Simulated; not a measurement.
# Mn3Zn2As4, PBE: a self-consistent calculation at fixed positions

Program: an electronic-structure code (development build), plane waves with its own PAW datasets. The cell is disordered. It was generated, and needn't be a real material.

## Input

Lengths are in Å, energies in eV and positions fractional. Keys for the starting density, mixing and convergence are left out.

```yaml
crystal:
  lattice:
    - [6.053591, 1.210472, 0.466387]
    - [0.297381, 6.440174, -0.307138]
    - [-0.176144, 0.274694, 5.017515]
  atoms:
    - { symbol: Mn, position: [0.667114, 0.807817, 0.353829] }
    - { symbol: Mn, position: [0.067674, 0.450982, 0.423125] }
    - { symbol: Mn, position: [0.189088, 0.670125, 0.898562] }
    - { symbol: Zn, position: [0.191395, 0.930817, 0.435292] }
    - { symbol: Zn, position: [0.757052, 0.193447, 0.559586] }
    - { symbol: As, position: [0.778988, 0.54019, 0.891227] }
    - { symbol: As, position: [0.493155, 0.335727, 0.147934] }
    - { symbol: As, position: [0.472352, 0.964036, 0.864635] }
    - { symbol: As, position: [0.899897, 0.069629, 0.048912] }
kpoints:
  mp_grid: { grid: [3, 3, 4], shift: [0.5, 0.0, 0.0] }
magnetization:
  spin_polarized: false
scf:
  occupations: { method: gaussian, width: 0.0206 }
  lower_state_search: "off"
hamiltonian:
  pseudopotentials: { kind: paw }
  xc: pbe
basis:
  ecutwfc: 420
```

## Result

- Free energy: -37749.4960 eV per cell, -4194.3884 eV per atom (its zero depends on the PAW datasets)
- Energy extrapolated to zero smearing: -37749.4936 eV per cell
- Valence electrons: 129
- k-points at the start of the run: 19
- Spin: not polarised

Electrons near each atom are the smooth valence density's integral over a sphere (radii in Å: Mn 1.40, Zn 1.40, As 1.40). The spheres may overlap, only waves up to 11 Å⁻¹ are summed, and the values aren't ionic charges.

| Atom | Electrons |
|---|---|
| Mn 1 | 13.93 |
| Mn 2 | 13.87 |
| Mn 3 | 13.93 |
| Zn 4 | 10.97 |
| Zn 5 | 11.09 |
| As 6 | 13.74 |
| As 7 | 13.81 |
| As 8 | 13.76 |
| As 9 | 13.85 |

Long-wave Fourier components of the smooth valence density, as its integral over the cell times exp(-iG·r), in electrons:

| h k l | d, Å | Re | Im |
|---|---|---|---|
| 0 1 0 | 6.271 | 4.33 | 4.08 |
| 1 0 0 | 6.007 | 1.76 | 12.4 |
| 0 0 1 | 5.021 | 9.94 | -5.36 |
| 1 1 0 | 4.964 | 1.28 | 2.64 |
| 1 0 1 | 3.955 | -8.41 | 2.56 |
| 0 1 -1 | 3.933 | 4.49 | 3.44 |
| 0 1 1 | 3.906 | -10.3 | 2.03 |
| 1 -1 0 | 3.901 | -21.2 | 2.24 |
| 1 0 -1 | 3.758 | -11.1 | 1.83 |
| 1 1 1 | 3.598 | 20.1 | 8.35 |
| 1 1 -1 | 3.466 | 3.11 | 6.37 |
| 1 -1 1 | 3.139 | 10.7 | -33.6 |
| 0 2 0 | 3.135 | 14.0 | 5.89 |
| 1 2 0 | 3.096 | 24.4 | -25.3 |

This state isn't known to be the ground state.
